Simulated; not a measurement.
# Cl5Cs2, a composed functional: a self-consistent calculation at fixed positions

Program: an electronic-structure code (development build), plane waves with its own PAW datasets. The system is an isolated atom, molecule or cluster in a periodic box.

## Input

Lengths are in Å, energies in eV and positions fractional. Keys for the starting density, mixing and convergence are left out.

```yaml
crystal:
  lattice:
    - [14.904831, 0.0, 0.0]
    - [0.0, 13.021013, 0.0]
    - [0.0, 0.0, 15.860427]
  atoms:
    - { symbol: Cl, position: [0.459983258, 0.449032567, 0.505117292] }
    - { symbol: Cs, position: [0.648214596, 0.631435331, 0.505257649] }
    - { symbol: Cl, position: [0.537043753, 0.543779404, 0.313194966] }
    - { symbol: Cl, position: [0.565063382, 0.528664208, 0.697417638] }
    - { symbol: Cs, position: [0.321981877, 0.628668252, 0.379432654] }
    - { symbol: Cl, position: [0.355280585, 0.369413397, 0.302582362] }
    - { symbol: Cl, position: [0.678018123, 0.368564669, 0.419976203] }
kpoints:
  mp_grid: { grid: [1, 1, 1], shift: [0.0, 0.0, 0.0] }
magnetization:
  spin_polarized: true
scf:
  occupations: { method: fermi_dirac }
hamiltonian:
  pseudopotentials: { kind: paw }
  xc: { exchange: r2scan, correlation: pbe }
basis:
  ecutwfc: 500
```

## Result

- Free energy: -16792.9328 eV per cell, -2398.9904 eV per atom (its zero depends on the PAW datasets)
- Energy extrapolated to zero smearing: -16792.8546 eV per cell
- Valence electrons: 53
- k-points at the start of the run: 1
- Spin: collinear
- Total spin moment of the cell: about 3.0 μB

Electrons near each atom are the smooth valence density's integral over a sphere (radii in Å: Cl 1.28, Cs 1.40). The spheres may overlap, only waves up to 11 Å⁻¹ are summed, and the values aren't ionic charges. The spin moments are the program's own, from other spheres that don't overlap.

| Atom | Electrons | Spin moment, μB |
|---|---|---|
| Cl 1 | 6.00 | 0.57 |
| Cs 2 | 6.68 | 0.00 |
| Cl 3 | 6.05 | 0.46 |
| Cl 4 | 6.02 | 0.53 |
| Cs 5 | 6.68 | 0.00 |
| Cl 6 | 5.98 | 0.63 |
| Cl 7 | 5.95 | 0.71 |

Long-wave Fourier components of the smooth valence density, as its integral over the cell times exp(-iG·r), in electrons:

| h k l | d, Å | Re | Im |
|---|---|---|---|
| 0 0 1 | 15.860 | -34.4 | -14.9 |
| 1 0 0 | 14.905 | -35.9 | 2.70 |
| 0 1 0 | 13.021 | -40.6 | 2.22 |
| 1 0 1 | 10.861 | 14.2 | 2.99 |
| 1 0 -1 | 10.861 | 30.5 | -12.1 |
| 0 1 1 | 10.064 | 22.8 | 6.93 |
| 0 1 -1 | 10.064 | 28.5 | -12.1 |
| 1 1 0 | 9.806 | 28.5 | -3.88 |
| 1 -1 0 | 9.806 | 29.5 | -1.06 |
| 1 1 1 | 8.341 | -11.0 | -2.73 |
| 1 1 -1 | 8.341 | -25.8 | 10.7 |
| 1 -1 1 | 8.341 | -12.7 | -1.12 |
| 1 -1 -1 | 8.341 | -20.7 | 4.66 |
| 0 0 2 | 7.930 | 2.56 | 16.3 |

This state isn't known to be the ground state.
